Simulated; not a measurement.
# Bi2YIO4, PBE: a self-consistent calculation at fixed positions

Program: an electronic-structure code (development build), plane waves with its own PAW datasets. The cell matches entry 1526549 of the Crystallography Open Database, at 1.012 times its volume per atom.

## Input

Lengths are in Å, energies in eV and positions fractional. Keys for the starting density, mixing and convergence are left out.

```yaml
crystal:
  lattice:
    - [3.912522, 0.0, 0.0]
    - [0.0, 3.912522, 0.0]
    - [0.0, 0.0, 9.588324]
  atoms:
    - { symbol: Bi, position: [0.5, 0.5, 0.7414] }
    - { symbol: Bi, position: [0.5, 0.5, 0.2586] }
    - { symbol: "Y", position: [0.0, 0.0, 0.0] }
    - { symbol: I, position: [0.0, 0.0, 0.5] }
    - { symbol: O, position: [0.5, 0.0, 0.858] }
    - { symbol: O, position: [0.0, 0.5, 0.858] }
    - { symbol: O, position: [0.5, 0.0, 0.142] }
    - { symbol: O, position: [0.0, 0.5, 0.142] }
kpoints:
  mp_grid: { grid: [5, 5, 2], shift: [0.0, 0.0, 0.0] }
magnetization:
  spin_polarized: false
scf:
  occupations: { method: fermi_dirac }
  lower_state_search: "off"
hamiltonian:
  pseudopotentials: { kind: paw }
  xc: pbe
basis:
  ecutwfc: 420
```

## Result

- Free energy: -38429.7826 eV per cell, -4803.7228 eV per atom (its zero depends on the PAW datasets)
- Energy extrapolated to zero smearing: -38429.7825 eV per cell
- Valence electrons: 82
- k-points at the start of the run: 12
- Spin: not polarised

Electrons near each atom are the smooth valence density's integral over a sphere (radii in Å: Bi 1.40, Y 1.40, I 1.40, O 0.95). The spheres may overlap, only waves up to 11 Å⁻¹ are summed, and the values aren't ionic charges.

| Atom | Electrons |
|---|---|
| Bi 1 | 12.71 |
| Bi 2 | 12.71 |
| Y 3 | 8.91 |
| I 4 | 15.13 |
| O 5 | 5.69 |
| O 6 | 5.69 |
| O 7 | 5.69 |
| O 8 | 5.69 |

Long-wave Fourier components of the smooth valence density, as the integral over the cell of the density times exp(-iG·r), in electrons:

| h k l | d, Å | Re | Im |
|---|---|---|---|
| 0 0 1 | 9.588 | 7.20 | 0.00 |
| 0 0 2 | 4.794 | -5.36 | 0.00 |
| 0 1 0 | 3.913 | -0.53 | 0.00 |
| 1 0 0 | 3.913 | -0.53 | 0.00 |
| 0 1 1 | 3.623 | -4.21 | 0.00 |
| 0 1 -1 | 3.623 | -4.21 | 0.00 |
| 1 0 1 | 3.623 | -4.21 | 0.00 |
| 1 0 -1 | 3.623 | -4.21 | 0.00 |
| 0 0 3 | 3.196 | -19.1 | 0.00 |
| 0 1 2 | 3.031 | 31.3 | 0.00 |
| 0 1 -2 | 3.031 | 31.3 | 0.00 |
| 1 0 2 | 3.031 | 31.3 | 0.00 |
| 1 0 -2 | 3.031 | 31.3 | 0.00 |
| 1 1 0 | 2.767 | 11.3 | 0.00 |

This state isn't known to be the ground state.
